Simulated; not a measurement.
# Pd3Li3Pb3, PBEsol: a self-consistent calculation at fixed positions

Program: an electronic-structure code (development build), plane waves with its own PAW datasets. The cell is a known structure type with other elements put in, at an estimated volume. It was generated, and needn't be a real material.

## Input

Lengths are in Å, energies in eV and positions fractional. Keys for the starting density, mixing and convergence are left out.

```yaml
crystal:
  lattice:
    - [7.38947965, 0.0, 0.0]
    - [-3.69473983, 6.39947859, 0.0]
    - [0.0, 0.0, 3.65753404]
  atoms:
    - { symbol: Pd, position: [0.3333, 0.6667, 0.0] }
    - { symbol: Pd, position: [0.6667, 0.3333, 0.0] }
    - { symbol: Li, position: [0.605, 0.0, 0.5] }
    - { symbol: Li, position: [0.395, 0.395, 0.5] }
    - { symbol: Li, position: [0.0, 0.605, 0.5] }
    - { symbol: Pb, position: [0.26, 0.0, 0.0] }
    - { symbol: Pb, position: [0.74, 0.74, 0.0] }
    - { symbol: Pb, position: [0.0, 0.26, 0.0] }
    - { symbol: Pd, position: [0.0, 0.0, 0.5] }
kpoints:
  mp_grid: { grid: [3, 3, 5], shift: [0.0, 0.0, 0.5] }
magnetization:
  spin_polarized: false
scf:
  occupations: { method: fermi_dirac, width: 0.0207 }
  lower_state_search: "off"
hamiltonian:
  pseudopotentials: { kind: paw }
  xc: pbesol
basis:
  ecutwfc: 420
```

## Result

- Free energy: -56596.0991 eV per cell, -6288.4555 eV per atom (its zero depends on the PAW datasets)
- Energy extrapolated to zero smearing: -56596.0960 eV per cell
- Valence electrons: 105
- k-points at the start of the run: 12
- Spin: not polarised

Electrons near each atom are the smooth valence density's integral over a sphere (radii in Å: Pd 1.40, Li 1.40, Pb 1.40). The spheres may overlap, only waves up to 11 Å⁻¹ are summed, and the values aren't ionic charges.

| Atom | Electrons |
|---|---|
| Pd 1 | 17.23 |
| Pd 2 | 17.23 |
| Li 3 | 2.64 |
| Li 4 | 2.63 |
| Li 5 | 2.64 |
| Pb 6 | 12.19 |
| Pb 7 | 12.19 |
| Pb 8 | 12.19 |
| Pd 9 | 17.64 |

Long-wave Fourier components of the smooth valence density, as its integral over the cell times exp(-iG·r), in electrons:

| h k l | d, Å | Re | Im |
|---|---|---|---|
| 0 1 0 | 6.399 | 8.88 | 0.00 |
| 1 0 0 | 6.399 | 8.88 | 0.00 |
| 1 -1 0 | 6.399 | 8.86 | 0.00 |
| 1 1 0 | 3.695 | 27.4 | -14.6 |
| 1 -2 0 | 3.695 | 27.4 | -14.6 |
| 2 -1 0 | 3.695 | 27.4 | 14.6 |
| 0 0 1 | 3.658 | 34.1 | 0.00 |
| 0 2 0 | 3.200 | -5.06 | 0.00 |
| 2 0 0 | 3.200 | -5.06 | 0.00 |
| 2 -2 0 | 3.200 | -5.04 | 0.00 |
| 0 1 1 | 3.175 | -16.4 | 0.00 |
| 0 1 -1 | 3.175 | -16.4 | 0.00 |
| 1 0 1 | 3.175 | -16.4 | 0.00 |
| 1 0 -1 | 3.175 | -16.4 | 0.00 |

This state isn't known to be the ground state.
